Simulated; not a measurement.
# Tb8, PBE: a self-consistent calculation at fixed positions

Program: an electronic-structure code (development build), plane waves with its own PAW datasets. The cell is strained, with displaced atoms. It was generated, and needn't be a real material.

## Input

Lengths are in Å, energies in eV and positions fractional. Keys for the starting density, mixing and convergence are left out.

```yaml
crystal:
  lattice:
    - [1.92904, 1.969783, 5.790448]
    - [5.87982, -1.997234, 1.9084]
    - [4.012542, 4.117994, -3.971262]
  atoms:
    - { symbol: Tb, position: [0.001452, 0.98401, 0.015325] }
    - { symbol: Tb, position: [0.018399, 0.997835, 0.503103] }
    - { symbol: Tb, position: [0.9864, 0.492107, 0.24676] }
    - { symbol: Tb, position: [0.999558, 0.491071, 0.761922] }
    - { symbol: Tb, position: [0.479602, 0.520708, 0.995914] }
    - { symbol: Tb, position: [0.474732, 0.500782, 0.486015] }
    - { symbol: Tb, position: [0.49948, 0.973031, 0.237567] }
    - { symbol: Tb, position: [0.48894, 0.014741, 0.75228] }
kpoints:
  mp_grid: { grid: [3, 3, 3], shift: [0.5, 0.0, 0.5] }
magnetization:
  spin_polarized: false
scf:
  occupations: { method: fermi_dirac }
  lower_state_search: "off"
hamiltonian:
  pseudopotentials: { kind: paw }
  xc: pbe
basis:
  ecutwfc: 420
```

## Result

- Free energy: -79509.9204 eV per cell, -9938.7401 eV per atom (its zero depends on the PAW datasets)
- Energy extrapolated to zero smearing: -79506.8457 eV per cell
- Valence electrons: 152
- k-points at the start of the run: 14
- Spin: not polarised

Electrons near each atom are the smooth valence density's integral over a sphere (radii in Å: Tb 1.40). The spheres may overlap, only waves up to 11 Å⁻¹ are summed, and the values aren't ionic charges.

| Atom | Electrons |
|---|---|
| Tb 1 | 16.93 |
| Tb 2 | 16.91 |
| Tb 3 | 16.93 |
| Tb 4 | 16.90 |
| Tb 5 | 16.92 |
| Tb 6 | 16.92 |
| Tb 7 | 16.92 |
| Tb 8 | 16.93 |

Long-wave Fourier components of the smooth valence density, as its integral over the cell times exp(-iG·r), in electrons:

| h k l | d, Å | Re | Im |
|---|---|---|---|
| 0 0 1 | 6.635 | 3.17 | -2.35 |
| 0 1 0 | 5.602 | -0.20 | 3.56 |
| 1 0 0 | 5.542 | 0.20 | -6.39 |
| 1 1 0 | 5.482 | 0.08 | -3.25 |
| 0 1 1 | 5.009 | 4.13 | 3.42 |
| 1 0 -1 | 4.952 | -2.21 | 2.35 |
| 1 1 1 | 4.235 | -6.07 | -2.05 |
| 1 1 -1 | 4.218 | 1.04 | 2.56 |
| 0 1 -1 | 3.798 | -3.84 | 2.94 |
| 1 0 1 | 3.786 | 1.86 | 1.65 |
| 1 -1 -1 | 3.350 | -5.54 | 3.32 |
| 0 0 2 | 3.317 | -0.14 | -0.28 |
| 0 1 2 | 3.274 | 0.80 | -5.07 |
| 1 0 -2 | 3.254 | -0.25 | -2.54 |

This state isn't known to be the ground state.
